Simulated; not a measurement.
# ErCo5, r2SCAN: a self-consistent calculation at fixed positions

Program: an electronic-structure code (development build), plane waves with its own PAW datasets. The cell is a slab in vacuum. It was generated, and needn't be a real material.

## Input

Lengths are in Å, energies in eV and positions fractional. Keys for the starting density, mixing and convergence are left out.

```yaml
crystal:
  lattice:
    - [5.053898, 0.0, 0.0]
    - [2.520495, 4.269772, 0.0]
    - [0.0, 0.0, 19.33537125]
  atoms:
    - { symbol: Er, position: [0.978861, 0.044148, 0.44081572] }
    - { symbol: Co, position: [0.466945, 0.444227, 0.54180369] }
    - { symbol: Co, position: [0.577952, 0.933444, 0.52228135] }
    - { symbol: Co, position: [0.031025, 0.508055, 0.56039117] }
    - { symbol: Co, position: [0.293637, 0.383654, 0.43960883] }
    - { symbol: Co, position: [0.676831, 0.640115, 0.44315849] }
kpoints:
  mp_grid: { grid: [4, 4, 1], shift: [0.0, 0.0, 0.0] }
magnetization:
  spin_polarized: false
scf:
  occupations: { method: fermi_dirac }
  lower_state_search: standard
hamiltonian:
  pseudopotentials: { kind: paw }
  xc: r2scan
efield:
  axis: 3
  dipole_correction: true
basis:
  ecutwfc: 500
```

## Result

- Free energy: -37744.1354 eV per cell, -6290.6892 eV per atom (its zero depends on the PAW datasets)
- Energy extrapolated to zero smearing: -37743.7173 eV per cell
- Valence electrons: 107
- k-points at the start of the run: 10
- Spin: not polarised

Electrons near each atom are the smooth valence density's integral over a sphere (radii in Å: Er 1.40, Co 1.39). The spheres may overlap, only waves up to 11 Å⁻¹ are summed, and the values aren't ionic charges.

| Atom | Electrons |
|---|---|
| Er 1 | 20.00 |
| Co 2 | 16.75 |
| Co 3 | 16.98 |
| Co 4 | 16.52 |
| Co 5 | 16.55 |
| Co 6 | 16.87 |

Long-wave Fourier components of the smooth valence density, as its integral over the cell times exp(-iG·r), in electrons:

| h k l | d, Å | Re | Im |
|---|---|---|---|
| 0 0 1 | 19.335 | -100 | -7.03 |
| 0 0 2 | 9.668 | 81.7 | 12.1 |
| 0 0 3 | 6.445 | -55.2 | -14.0 |
| 0 0 4 | 4.834 | 25.6 | 12.2 |
| 1 0 0 | 4.352 | -5.98 | 2.38 |
| 1 1 0 | 4.346 | -11.4 | 9.59 |
| 0 1 0 | 4.270 | -18.1 | -1.57 |
| 1 0 1 | 4.246 | 7.88 | -5.29 |
| 1 0 -1 | 4.246 | 5.74 | 0.07 |
| 1 1 1 | 4.241 | 6.83 | -14.8 |
| 1 1 -1 | 4.241 | 15.1 | -3.37 |
| 0 1 1 | 4.169 | 15.3 | -4.44 |
| 0 1 -1 | 4.169 | 17.6 | 6.85 |
| 1 0 2 | 3.969 | -11.0 | 8.55 |

This state isn't known to be the ground state.
